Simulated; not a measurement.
# Mg2Si2Pr, a composed functional: a self-consistent calculation at fixed positions

Program: an electronic-structure code (development build), plane waves with its own PAW datasets. The cell is a known structure type with other elements put in, at an estimated volume. It was generated, and needn't be a real material.

## Input

Lengths are in Å, energies in eV and positions fractional. Keys for the starting density, mixing and convergence are left out.

```yaml
crystal:
  lattice:
    - [4.310296, 0.0, 0.0]
    - [0.0, 4.310296, 0.0]
    - [0.0, 0.0, 5.84679]
  atoms:
    - { symbol: Mg, position: [0.0, 0.5, 0.5] }
    - { symbol: Mg, position: [0.5, 0.0, 0.5] }
    - { symbol: Si, position: [0.5, 0.5, 0.24] }
    - { symbol: Si, position: [0.5, 0.5, 0.76] }
    - { symbol: Pr, position: [0.0, 0.0, 0.0] }
kpoints:
  mp_grid: { grid: [3, 3, 2], shift: [0, 0, 0] }
magnetization:
  spin_polarized: false
scf:
  occupations: { method: fermi_dirac }
hamiltonian:
  pseudopotentials: { kind: paw }
  xc:
    exchange: pbe
    correlation: pbe
    exx: { coeff: 0.309, omega: 0.122 }
basis:
  ecutwfc: 420
```

## Result

The hybrid ran on the mesh above. Its free energy and density were then corrected to a 4×4×3 mesh, by adding the change that a PBE run showed between the two meshes.

- Free energy: -12059.6990 eV per cell, -2411.9398 eV per atom (its zero depends on the PAW datasets)
- Valence electrons: 41
- Spin: not polarised

Electrons near each atom are the smooth valence density's integral over a sphere (radii in Å: Mg 1.40, Si 1.40, Pr 1.40). The spheres may overlap, only waves up to 11 Å⁻¹ are summed, and the values aren't ionic charges.

| Atom | Electrons |
|---|---|
| Mg 1 | 9.14 |
| Mg 2 | 9.14 |
| Si 3 | 3.26 |
| Si 4 | 3.26 |
| Pr 5 | 10.25 |

Long-wave Fourier components of the smooth valence density, as its integral over the cell times exp(-iG·r), in electrons:

| h k l | d, Å | Re | Im |
|---|---|---|---|
| 0 0 1 | 5.847 | -7.38 | 0.00 |
| 0 1 0 | 4.310 | 3.81 | 0.00 |
| 1 0 0 | 4.310 | 3.81 | 0.00 |
| 0 1 1 | 3.469 | 6.44 | 0.00 |
| 0 1 -1 | 3.469 | 6.44 | 0.00 |
| 1 0 1 | 3.469 | 6.45 | 0.00 |
| 1 0 -1 | 3.469 | 6.45 | 0.00 |
| 1 1 0 | 3.048 | -6.52 | 0.00 |
| 1 -1 0 | 3.048 | -6.52 | 0.00 |
| 0 0 2 | 2.923 | 17.2 | 0.00 |
| 1 1 1 | 2.703 | 18.2 | 0.00 |
| 1 1 -1 | 2.703 | 18.2 | 0.00 |
| 1 -1 1 | 2.703 | 18.2 | 0.00 |
| 1 -1 -1 | 2.703 | 18.2 | 0.00 |

A later search on this cell and these settings reached a state 75 meV per atom lower, so the state above isn't the ground state.
